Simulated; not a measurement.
# NC2H6, LDA: a self-consistent calculation at fixed positions

Program: an electronic-structure code (development build), plane waves with its own PAW datasets. The system is an isolated atom, molecule or cluster in a periodic box.

## Input

Lengths are in Å, energies in eV and positions fractional. Keys for the starting density, mixing and convergence are left out.

```yaml
crystal:
  lattice:
    - [13.176978, 0.0, 0.0]
    - [0.0, 13.176978, 0.0]
    - [0.0, 0.0, 13.176978]
  atoms:
    - { symbol: "N", position: [0.5, 0.5, 0.5] }
    - { symbol: C, position: [0.590314107, 0.5, 0.562653652] }
    - { symbol: H, position: [0.56823395, 0.5, 0.642372341] }
    - { symbol: H, position: [0.634997588, 0.43237543, 0.546133763] }
    - { symbol: H, position: [0.634997588, 0.56762457, 0.546133763] }
    - { symbol: C, position: [0.409685893, 0.5, 0.562653652] }
    - { symbol: H, position: [0.43176605, 0.5, 0.642372341] }
    - { symbol: H, position: [0.365002412, 0.56762457, 0.546133763] }
    - { symbol: H, position: [0.365002412, 0.43237543, 0.546133763] }
kpoints:
  mp_grid: { grid: [1, 1, 1], shift: [0.0, 0.0, 0.0] }
magnetization:
  spin_polarized: false
scf:
  occupations: { method: fermi_dirac }
  lower_state_search: "off"
hamiltonian:
  pseudopotentials: { kind: paw }
  xc: lda
total_charge: 1
basis:
  ecutwfc: 420
```

## Result

- Free energy: -944.4758 eV per cell, -104.9418 eV per atom (its zero depends on the PAW datasets)
- Energy extrapolated to zero smearing: -944.4692 eV per cell
- Valence electrons: 18
- k-points at the start of the run: 1
- Spin: not polarised

Electrons near each atom are the smooth valence density's integral over a sphere (radii in Å: N 1.02, C 1.06, H 0.66). The spheres may overlap, only waves up to 11 Å⁻¹ are summed, and the values aren't ionic charges.

| Atom | Electrons |
|---|---|
| N 1 | 4.89 |
| C 2 | 4.71 |
| H 3 | 0.86 |
| H 4 | 0.80 |
| H 5 | 0.80 |
| C 6 | 4.71 |
| H 7 | 0.86 |
| H 8 | 0.80 |
| H 9 | 0.80 |

Long-wave Fourier components of the smooth valence density, as its integral over the cell times exp(-iG·r), in electrons:

| h k l | d, Å | Re | Im |
|---|---|---|---|
| 0 0 1 | 13.177 | -16.2 | 5.23 |
| 0 1 0 | 13.177 | -17.3 | 0.00 |
| 1 0 0 | 13.177 | -15.1 | 0.00 |
| 0 1 1 | 9.318 | 15.5 | -5.03 |
| 0 1 -1 | 9.318 | 15.5 | 5.03 |
| 1 0 1 | 9.318 | 13.6 | -4.23 |
| 1 0 -1 | 9.318 | 13.6 | 4.23 |
| 1 1 0 | 9.318 | 14.6 | 0.00 |
| 1 -1 0 | 9.318 | 14.6 | 0.00 |
| 1 1 1 | 7.608 | -13.1 | 4.08 |
| 1 1 -1 | 7.608 | -13.1 | -4.08 |
| 1 -1 1 | 7.608 | -13.1 | 4.08 |
| 1 -1 -1 | 7.608 | -13.1 | -4.08 |
| 0 0 2 | 6.588 | 11.6 | -8.29 |

This state isn't known to be the ground state.
